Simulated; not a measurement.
# La2Pd2K2O6, PBE: a self-consistent calculation at fixed positions

Program: an electronic-structure code (development build), plane waves with its own PAW datasets. The cell is strained, with displaced atoms. It was generated, and needn't be a real material.

## Input

Lengths are in Å, energies in eV and positions fractional. Keys for the starting density, mixing and convergence are left out.

```yaml
crystal:
  lattice:
    - [0.027197, 4.013016, 0.05147]
    - [6.645124, -1.960691, -0.001402]
    - [1.965116, -0.078887, -7.168337]
  atoms:
    - { symbol: La, position: [0.65537, 0.308058, 0.950526] }
    - { symbol: La, position: [0.402874, 0.664559, 0.094317] }
    - { symbol: Pd, position: [0.011528, 0.013406, 0.233413] }
    - { symbol: Pd, position: [0.008072, 0.977783, 0.75209] }
    - { symbol: K, position: [0.398277, 0.737972, 0.541822] }
    - { symbol: K, position: [0.647281, 0.29784, 0.438893] }
    - { symbol: O, position: [0.845617, 0.651194, 0.845412] }
    - { symbol: O, position: [0.154389, 0.325749, 0.149332] }
    - { symbol: O, position: [0.472594, 0.016482, 0.795299] }
    - { symbol: O, position: [0.494726, 0.011145, 0.22759] }
    - { symbol: O, position: [0.229422, 0.303101, 0.710765] }
    - { symbol: O, position: [0.84124, 0.703471, 0.318588] }
kpoints:
  mp_grid: { grid: [5, 3, 3], shift: [0.5, 0.0, 0.5] }
magnetization:
  spin_polarized: false
scf:
  occupations: { method: fermi_dirac }
  lower_state_search: "off"
hamiltonian:
  pseudopotentials: { kind: paw }
  xc: pbe
basis:
  ecutwfc: 420
```

## Result

- Free energy: -32932.2972 eV per cell, -2744.3581 eV per atom (its zero depends on the PAW datasets)
- Energy extrapolated to zero smearing: -32932.2823 eV per cell
- Valence electrons: 112
- k-points at the start of the run: 23
- Spin: not polarised

Electrons near each atom are the smooth valence density's integral over a sphere (radii in Å: La 1.40, Pd 1.40, K 1.40, O 0.95). The spheres may overlap, only waves up to 11 Å⁻¹ are summed, and the values aren't ionic charges.

| Atom | Electrons |
|---|---|
| La 1 | 8.37 |
| La 2 | 8.28 |
| Pd 3 | 17.72 |
| Pd 4 | 17.57 |
| K 5 | 7.94 |
| K 6 | 7.92 |
| O 7 | 5.64 |
| O 8 | 5.73 |
| O 9 | 5.67 |
| O 10 | 5.71 |
| O 11 | 5.55 |
| O 12 | 5.63 |

Long-wave Fourier components of the smooth valence density, as its integral over the cell times exp(-iG·r), in electrons:

| h k l | d, Å | Re | Im |
|---|---|---|---|
| 0 0 1 | 7.174 | 8.06 | -2.64 |
| 0 1 0 | 6.427 | 23.8 | -0.82 |
| 0 1 1 | 5.563 | -1.00 | -2.81 |
| 0 1 -1 | 4.265 | -0.86 | -3.80 |
| 1 0 0 | 3.852 | 9.71 | -0.72 |
| 1 -1 0 | 3.808 | 18.4 | -5.02 |
| 0 0 2 | 3.587 | -29.9 | -0.46 |
| 0 1 2 | 3.552 | -34.4 | -1.82 |
| 1 -1 -1 | 3.515 | -3.87 | -0.47 |
| 1 0 1 | 3.472 | 4.82 | -0.18 |
| 1 0 -1 | 3.320 | 0.93 | -0.42 |
| 0 2 1 | 3.268 | 2.26 | -1.89 |
| 1 -1 1 | 3.230 | 8.07 | 1.19 |
| 0 2 0 | 3.214 | 5.73 | 0.71 |

This state isn't known to be the ground state.
